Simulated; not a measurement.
# TmB2Os2, r2SCAN: a self-consistent calculation at fixed positions

Program: an electronic-structure code (development build), plane waves with its own PAW datasets. The cell is a known structure type with other elements put in, then strained and with its atoms displaced. It was generated, and needn't be a real material.

## Input

Lengths are in Å, energies in eV and positions fractional. Keys for the starting density, mixing and convergence are left out.

```yaml
crystal:
  lattice:
    - [-0.000166, 3.858923, 0.000701]
    - [3.8557, -0.000166, -0.001118]
    - [1.929071, 1.928561, -4.503664]
  atoms:
    - { symbol: Tm, position: [0.999924, 0.013644, 0.016607] }
    - { symbol: B, position: [0.385555, 0.364852, 0.277008] }
    - { symbol: B, position: [0.630339, 0.621578, 0.756669] }
    - { symbol: Os, position: [0.755605, 0.251394, 0.474638] }
    - { symbol: Os, position: [0.263004, 0.763399, 0.506896] }
kpoints:
  mp_grid: { grid: [5, 5, 4], shift: [0.5, 0.0, 0.0] }
magnetization:
  spin_polarized: false
scf:
  occupations: { method: fermi_dirac }
  lower_state_search: standard
hamiltonian:
  pseudopotentials: { kind: paw }
  xc: r2scan
basis:
  ecutwfc: 500
```

## Result

- Free energy: -36031.3767 eV per cell, -7206.2753 eV per atom (its zero depends on the PAW datasets)
- Energy extrapolated to zero smearing: -36031.2216 eV per cell
- Valence electrons: 61
- k-points at the start of the run: 51
- Spin: not polarised

Electrons near each atom are the smooth valence density's integral over a sphere (radii in Å: Tm 1.40, B 1.15, Os 1.40). The spheres may overlap, only waves up to 11 Å⁻¹ are summed, and the values aren't ionic charges.

| Atom | Electrons |
|---|---|
| Tm 1 | 21.03 |
| B 2 | 3.23 |
| B 3 | 2.87 |
| Os 4 | 15.38 |
| Os 5 | 15.32 |

Long-wave Fourier components of the smooth valence density, as its integral over the cell times exp(-iG·r), in electrons:

| h k l | d, Å | Re | Im |
|---|---|---|---|
| 0 0 1 | 4.503 | -5.89 | -3.41 |
| 1 0 0 | 3.547 | 14.3 | 0.16 |
| 1 0 1 | 3.547 | 17.6 | -1.44 |
| 0 1 1 | 3.545 | 11.6 | -3.15 |
| 0 1 0 | 3.544 | 15.6 | -1.63 |
| 1 -1 0 | 2.728 | 0.72 | 1.25 |
| 1 1 1 | 2.727 | 0.74 | -2.34 |
| 1 0 -1 | 2.370 | 13.6 | 1.57 |
| 0 1 2 | 2.369 | 17.4 | -3.87 |
| 1 0 2 | 2.369 | 11.5 | -3.30 |
| 0 1 -1 | 2.368 | 15.6 | 0.35 |
| 1 -1 -1 | 2.334 | 26.1 | 1.63 |
| 1 1 2 | 2.333 | 25.2 | -3.66 |
| 1 1 0 | 2.333 | 26.3 | -2.47 |

This state isn't known to be the ground state.
